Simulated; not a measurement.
# O10RbNb3Sr2, a composed functional: a self-consistent calculation at fixed positions

Program: an electronic-structure code (development build), plane waves with its own PAW datasets. The cell is a slab in vacuum. It was generated, and needn't be a real material.

## Input

Lengths are in Å, energies in eV and positions fractional. Keys for the starting density, mixing and convergence are left out.

```yaml
crystal:
  lattice:
    - [3.951311, 0.0, 0.0]
    - [0.093087, 15.469036, 0.0]
    - [0.0, 0.0, 12.776375]
  atoms:
    - { symbol: O, position: [0.482459, 0.261421, 0.085299] }
    - { symbol: O, position: [0.986126, 0.274789, 0.23432] }
    - { symbol: O, position: [0.52915, 0.735292, 0.071865] }
    - { symbol: O, position: [0.995884, 0.750047, 0.237269] }
    - { symbol: O, position: [0.986092, 0.399923, 0.078467] }
    - { symbol: O, position: [0.026285, 0.601726, 0.062827] }
    - { symbol: Rb, position: [0.495495, 0.511414, 0.232758] }
    - { symbol: O, position: [0.483881, 0.990188, 0.082509] }
    - { symbol: O, position: [0.02685, 0.99602, 0.230143] }
    - { symbol: Nb, position: [0.999959, 0.000788, 0.078727] }
    - { symbol: Nb, position: [0.982948, 0.287016, 0.076561] }
    - { symbol: Nb, position: [0.013269, 0.721468, 0.088553] }
    - { symbol: Sr, position: [0.484433, 0.157347, 0.236332] }
    - { symbol: Sr, position: [0.500499, 0.852695, 0.246404] }
    - { symbol: O, position: [0.992359, 0.12796, 0.073422] }
    - { symbol: O, position: [0.979206, 0.88622, 0.086222] }
kpoints:
  mp_grid: { grid: [5, 2, 1], shift: [0.0, 0.0, 0.0] }
magnetization:
  spin_polarized: false
scf:
  occupations: { method: fermi_dirac }
  lower_state_search: "off"
hamiltonian:
  pseudopotentials: { kind: paw }
  xc: { exchange: r2scan, correlation: pbe }
basis:
  ecutwfc: 500
```

## Result

- Free energy: -29774.2610 eV per cell, -1860.8913 eV per atom (its zero depends on the PAW datasets)
- Energy extrapolated to zero smearing: -29774.2609 eV per cell
- Valence electrons: 128
- k-points at the start of the run: 6
- Spin: not polarised

Electrons near each atom are the smooth valence density's integral over a sphere (radii in Å: O 0.95, Rb 1.40, Nb 1.40, Sr 1.40). The spheres may overlap, only waves up to 11 Å⁻¹ are summed, and the values aren't ionic charges.

| Atom | Electrons |
|---|---|
| O 1 | 5.78 |
| O 2 | 5.63 |
| O 3 | 5.77 |
| O 4 | 5.70 |
| O 5 | 5.75 |
| O 6 | 5.62 |
| Rb 7 | 7.43 |
| O 8 | 5.81 |
| O 9 | 5.67 |
| Nb 10 | 12.29 |
| Nb 11 | 11.92 |
| Nb 12 | 11.71 |
| Sr 13 | 7.95 |
| Sr 14 | 7.95 |
| O 15 | 5.70 |
| O 16 | 5.82 |

Long-wave Fourier components of the smooth valence density, as its integral over the cell times exp(-iG·r), in electrons:

| h k l | d, Å | Re | Im |
|---|---|---|---|
| 0 1 0 | 15.469 | 18.9 | 0.52 |
| 0 0 1 | 12.776 | 73.5 | -82.6 |
| 0 1 1 | 9.851 | 10.5 | -13.8 |
| 0 1 -1 | 9.851 | 9.01 | 12.6 |
| 0 2 0 | 7.734 | -14.6 | 2.71 |
| 0 2 1 | 6.617 | -5.77 | 9.69 |
| 0 2 -1 | 6.617 | -11.5 | -9.03 |
| 0 0 2 | 6.388 | -0.56 | -68.0 |
| 0 1 2 | 5.904 | -2.99 | -11.0 |
| 0 1 -2 | 5.904 | -1.60 | 8.93 |
| 0 3 0 | 5.156 | 13.9 | 3.55 |
| 0 2 2 | 4.925 | 1.04 | 5.91 |
| 0 2 -2 | 4.925 | -1.76 | -10.3 |
| 0 3 1 | 4.782 | 23.4 | 0.16 |

This state isn't known to be the ground state.
